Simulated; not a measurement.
# Pb3Mg6, a composed functional: a self-consistent calculation at fixed positions

Program: an electronic-structure code (development build), plane waves with its own PAW datasets. The cell is a slab in vacuum. It was generated, and needn't be a real material.

## Input

Lengths are in Å, energies in eV and positions fractional. Keys for the starting density, mixing and convergence are left out.

```yaml
crystal:
  lattice:
    - [4.784544, 0.0, 0.0]
    - [2.59145, -4.097855, 0.0]
    - [0.0, 0.0, 27.41685878]
  atoms:
    - { symbol: Pb, position: [0.249233, 0.300552, 0.41159442] }
    - { symbol: Pb, position: [0.538172, 0.636185, 0.55458031] }
    - { symbol: Pb, position: [0.82689, 0.99192, 0.68997178] }
    - { symbol: Mg, position: [0.296636, 0.293711, 0.31002822] }
    - { symbol: Mg, position: [0.597011, 0.650841, 0.44566147] }
    - { symbol: Mg, position: [0.893375, 0.960273, 0.58290901] }
    - { symbol: Mg, position: [0.91741, 0.971813, 0.379254] }
    - { symbol: Mg, position: [0.244803, 0.299829, 0.51660248] }
    - { symbol: Mg, position: [0.541298, 0.635192, 0.65176194] }
kpoints:
  mp_grid: { grid: [5, 5, 1], shift: [0.0, 0.0, 0.0] }
magnetization:
  spin_polarized: false
scf:
  occupations: { method: fermi_dirac }
  lower_state_search: "off"
hamiltonian:
  pseudopotentials: { kind: paw }
  xc:
    exchange: { pbe: { weight: 1.0, kappa: 1.217, mu: 0.2084 } }
    correlation: { pbe: { weight: 1.0, beta: 0.0845 } }
efield:
  axis: 3
  dipole_correction: true
basis:
  ecutwfc: 420
```

## Result

- Free energy: -47191.8341 eV per cell, -5243.5371 eV per atom (its zero depends on the PAW datasets)
- Energy extrapolated to zero smearing: -47191.7493 eV per cell
- Valence electrons: 102
- k-points at the start of the run: 13
- Spin: not polarised

Electrons near each atom are the smooth valence density's integral over a sphere (radii in Å: Pb 1.40, Mg 1.40). The spheres may overlap, only waves up to 11 Å⁻¹ are summed, and the values aren't ionic charges.

| Atom | Electrons |
|---|---|
| Pb 1 | 12.32 |
| Pb 2 | 12.32 |
| Pb 3 | 12.02 |
| Mg 4 | 8.69 |
| Mg 5 | 8.90 |
| Mg 6 | 8.97 |
| Mg 7 | 8.87 |
| Mg 8 | 8.90 |
| Mg 9 | 8.94 |

Long-wave Fourier components of the smooth valence density, as the integral over the cell of the density times exp(-iG·r), in electrons:

| h k l | d, Å | Re | Im |
|---|---|---|---|
| 0 0 1 | 27.417 | -74.5 | 4.94 |
| 0 0 2 | 13.708 | 18.8 | -2.78 |
| 0 0 3 | 9.139 | 16.0 | -3.58 |
| 0 0 4 | 6.854 | -14.2 | 4.76 |
| 0 0 5 | 5.483 | 0.84 | 3.15 |
| 0 0 6 | 4.569 | -2.85 | -14.2 |
| 1 1 0 | 4.218 | -0.47 | 6.04 |
| 1 1 1 | 4.169 | 5.08 | 17.8 |
| 1 1 -1 | 4.169 | -2.05 | -15.7 |
| 0 1 0 | 4.098 | 1.32 | -0.76 |
| 0 1 1 | 4.053 | -13.4 | 4.66 |
| 0 1 -1 | 4.053 | 20.0 | -6.98 |
| 1 0 0 | 4.044 | -7.96 | 1.17 |
| 1 1 2 | 4.032 | -10.5 | -31.2 |

This state isn't known to be the ground state.
